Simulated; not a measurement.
# MnO3Ba, PBEsol +U: a self-consistent calculation at fixed positions

Program: an electronic-structure code (development build), plane waves with its own PAW datasets. The cell is a known structure type with other elements put in, at an estimated volume. It was generated, and needn't be a real material.

## Input

Lengths are in Å, energies in eV and positions fractional. Keys for the starting density, mixing and convergence are left out.

```yaml
crystal:
  lattice:
    - [3.78153005, 0.0, 0.0]
    - [0.0, 3.78153005, 0.0]
    - [0.0, 0.0, 3.78153005]
  atoms:
    - { symbol: Mn, position: [0.0, 0.0, 0.0], spin: 3.0 }
    - { symbol: O, position: [0.5, 0.0, 0.0] }
    - { symbol: O, position: [0.0, 0.5, 0.0] }
    - { symbol: O, position: [0.0, 0.0, 0.5] }
    - { symbol: Ba, position: [0.5, 0.5, 0.5] }
kpoints:
  mp_grid: { grid: [5, 5, 5], shift: [0.5, 0.5, 0.5] }
magnetization:
  spin_polarized: true
scf:
  occupations: { method: fermi_dirac }
hamiltonian:
  pseudopotentials: { kind: paw }
  xc: pbesol
  hubbard:
    projectors: all-electron-ortho-atomic
    sites: [{ species: Mn, l: d, u_eff: 4.25 }]
basis:
  ecutwfc: 420
```

## Result

- Free energy: -11414.2414 eV per cell, -2282.8483 eV per atom (its zero depends on the PAW datasets)
- Energy extrapolated to zero smearing: -11414.2267 eV per cell
- Valence electrons: 43
- k-points at the start of the run: 10
- Spin: collinear
- Total spin moment of the cell: about 3.0 μB

Electrons near each atom are the smooth valence density's integral over a sphere (radii in Å: Mn 1.40, O 0.95, Ba 1.40). The spheres may overlap, only waves up to 11 Å⁻¹ are summed, and the values aren't ionic charges. The spin moments are the program's own, from other spheres that don't overlap.

| Atom | Electrons | Spin moment, μB |
|---|---|---|
| Mn 1 | 15.92 | 2.70 |
| O 2 | 5.74 | -0.04 |
| O 3 | 5.74 | -0.04 |
| O 4 | 5.74 | -0.04 |
| Ba 5 | 7.59 | 0.01 |

Eigenvalues of the Hubbard occupation matrices (spin up; spin down):

- Mn 1 3d: 0.54 0.54 0.99 0.99 0.99; 0.15 0.15 0.15 0.28 0.28

Long-wave Fourier components of the smooth valence density, as its integral over the cell times exp(-iG·r), in electrons:

| h k l | d, Å | Re | Im |
|---|---|---|---|
| 0 0 1 | 3.781 | 11.4 | 0.00 |
| 0 1 0 | 3.781 | 11.4 | 0.00 |
| 1 0 0 | 3.781 | 11.4 | 0.00 |
| 0 1 1 | 2.674 | 8.00 | 0.00 |
| 0 1 -1 | 2.674 | 8.00 | 0.00 |
| 1 0 1 | 2.674 | 8.00 | 0.00 |
| 1 0 -1 | 2.674 | 8.00 | 0.00 |
| 1 1 0 | 2.674 | 8.00 | 0.00 |
| 1 -1 0 | 2.674 | 8.00 | 0.00 |
| 1 1 1 | 2.183 | -3.53 | 0.00 |
| 1 1 -1 | 2.183 | -3.53 | 0.00 |
| 1 -1 1 | 2.183 | -3.53 | 0.00 |
| 1 -1 -1 | 2.183 | -3.53 | 0.00 |
| 0 0 2 | 1.891 | 16.0 | 0.00 |

This state isn't known to be the ground state.
